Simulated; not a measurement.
# Si4Ta4Pb4, PBE with spin-orbit coupling: a self-consistent calculation at fixed positions

Program: an electronic-structure code (development build), plane waves with its own PAW datasets. The cell is a known structure type with other elements put in, then strained and with its atoms displaced. It was generated, and needn't be a real material.

## Input

Lengths are in Å, energies in eV and positions fractional. Keys for the starting density, mixing and convergence are left out.

```yaml
crystal:
  lattice:
    - [7.155159, 0.014339, 0.009976]
    - [0.00851, 4.241563, -0.006557]
    - [0.011363, -0.012583, 8.14004]
  atoms:
    - { symbol: Si, position: [0.714555, 0.258648, 0.374876] }
    - { symbol: Si, position: [0.762903, 0.771679, 0.888957] }
    - { symbol: Si, position: [0.235995, 0.285242, 0.150536] }
    - { symbol: Si, position: [0.26939, 0.740348, 0.640468] }
    - { symbol: Ta, position: [0.984155, 0.191477, 0.674189] }
    - { symbol: Ta, position: [0.524458, 0.75808, 0.175273] }
    - { symbol: Ta, position: [0.486032, 0.197188, 0.848977] }
    - { symbol: Ta, position: [0.064146, 0.800156, 0.341525] }
    - { symbol: Pb, position: [0.335899, 0.2665, 0.46551] }
    - { symbol: Pb, position: [0.15159, 0.762191, 0.942966] }
    - { symbol: Pb, position: [0.850782, 0.214559, 0.057983] }
    - { symbol: Pb, position: [0.667561, 0.771575, 0.558694] }
kpoints:
  mp_grid: { grid: [3, 4, 3], shift: [0.0, 0.5, 0.0] }
magnetization:
  noncollinear: true
  spin_orbit: true
scf:
  occupations: { method: gaussian, width: 0.0144 }
hamiltonian:
  pseudopotentials: { kind: paw_fr }
  xc: pbe
basis:
  ecutwfc: 420
```

## Result

- Free energy: -90130.5099 eV per cell, -7510.8758 eV per atom (its zero depends on the PAW datasets)
- Energy extrapolated to zero smearing: -90130.5091 eV per cell
- Valence electrons: 124
- k-points at the start of the run: 18
- Spin: spinor wavefunctions, with every site's spin moment under 0.01 μB

Electrons near each atom are the smooth valence density's integral over a sphere (radii in Å: Si 1.40, Ta 1.40, Pb 1.40). The spheres may overlap, only waves up to 11 Å⁻¹ are summed, and the values aren't ionic charges.

| Atom | Electrons |
|---|---|
| Si 1 | 3.33 |
| Si 2 | 3.53 |
| Si 3 | 3.37 |
| Si 4 | 3.50 |
| Ta 5 | 10.90 |
| Ta 6 | 10.86 |
| Ta 7 | 10.88 |
| Ta 8 | 10.90 |
| Pb 9 | 12.39 |
| Pb 10 | 12.30 |
| Pb 11 | 12.35 |
| Pb 12 | 12.29 |

Long-wave Fourier components of the smooth valence density, as its integral over the cell times exp(-iG·r), in electrons:

| h k l | d, Å | Re | Im |
|---|---|---|---|
| 0 0 1 | 8.140 | -0.07 | 1.08 |
| 1 0 0 | 7.155 | 0.64 | -2.61 |
| 1 0 1 | 5.382 | 2.37 | 3.62 |
| 1 0 -1 | 5.367 | 4.99 | 1.30 |
| 0 1 0 | 4.242 | 12.3 | 0.89 |
| 0 0 2 | 4.070 | 13.4 | -0.38 |
| 0 1 -1 | 3.766 | -8.53 | -3.41 |
| 0 1 1 | 3.757 | 11.3 | 2.53 |
| 1 1 0 | 3.655 | 4.46 | 2.18 |
| 1 -1 0 | 3.642 | 2.80 | 3.09 |
| 2 0 0 | 3.578 | 7.73 | -5.25 |
| 1 0 2 | 3.542 | 16.5 | -0.10 |
| 1 0 -2 | 3.534 | -16.4 | 0.30 |
| 1 1 -1 | 3.336 | 18.8 | 3.29 |

This state isn't known to be the ground state.
